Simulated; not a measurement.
# RbAs2Co2, r2SCAN with spin-orbit coupling: a self-consistent calculation at fixed positions

Program: an electronic-structure code (development build), plane waves with its own PAW datasets. The cell is a known structure type with other elements put in, at an estimated volume. It was generated, and needn't be a real material.

## Input

Lengths are in Å, energies in eV and positions fractional. Keys for the starting density, mixing and convergence are left out.

```yaml
crystal:
  lattice:
    - [0.0, 4.084894, 0.0]
    - [4.084894, 0.0, 0.0]
    - [2.042447, 2.042447, -6.713623]
  atoms:
    - { symbol: Rb, position: [0.0, 0.0, 0.0] }
    - { symbol: As, position: [0.3542, 0.3542, 0.2916] }
    - { symbol: As, position: [0.6458, 0.6458, 0.7084] }
    - { symbol: Co, position: [0.75, 0.25, 0.5] }
    - { symbol: Co, position: [0.25, 0.75, 0.5] }
kpoints:
  mp_grid: { grid: [5, 5, 3], shift: [0.0, 0.0, 0.0] }
magnetization:
  noncollinear: true
  spin_orbit: true
scf:
  occupations: { method: fermi_dirac }
hamiltonian:
  pseudopotentials: { kind: paw_fr }
  xc: r2scan
basis:
  ecutwfc: 500
```

## Result

- Free energy: -23258.1748 eV per cell, -4651.6350 eV per atom (its zero depends on the PAW datasets)
- Energy extrapolated to zero smearing: -23258.1207 eV per cell
- Valence electrons: 73
- k-points at the start of the run: 24
- Spin: spinor wavefunctions, with every site's spin moment under 0.01 μB

Electrons near each atom are the smooth valence density's integral over a sphere (radii in Å: Rb 1.40, As 1.40, Co 1.39). The spheres may overlap, only waves up to 11 Å⁻¹ are summed, and the values aren't ionic charges.

| Atom | Electrons |
|---|---|
| Rb 1 | 7.45 |
| As 2 | 14.08 |
| As 3 | 14.08 |
| Co 4 | 16.48 |
| Co 5 | 16.48 |

Long-wave Fourier components of the smooth valence density, as its integral over the cell times exp(-iG·r), in electrons:

| h k l | d, Å | Re | Im |
|---|---|---|---|
| 0 0 1 | 6.714 | -31.5 | 0.00 |
| 0 1 0 | 3.908 | -8.72 | 0.00 |
| 0 1 1 | 3.908 | -8.72 | 0.00 |
| 1 0 0 | 3.908 | -8.72 | 0.00 |
| 1 0 1 | 3.908 | -8.72 | 0.00 |
| 0 0 2 | 3.357 | 12.5 | 0.00 |
| 0 1 2 | 3.017 | 22.8 | 0.00 |
| 0 1 -1 | 3.017 | 22.8 | 0.00 |
| 1 0 2 | 3.017 | 22.8 | 0.00 |
| 1 0 -1 | 3.017 | 22.8 | 0.00 |
| 1 1 1 | 2.889 | -1.08 | 0.00 |
| 1 -1 0 | 2.889 | -1.08 | 0.00 |
| 1 1 0 | 2.653 | 22.3 | 0.00 |
| 1 1 2 | 2.653 | 22.3 | 0.00 |

A later search on this cell and these settings reached a state 79 meV per atom lower, so the state above isn't the ground state.
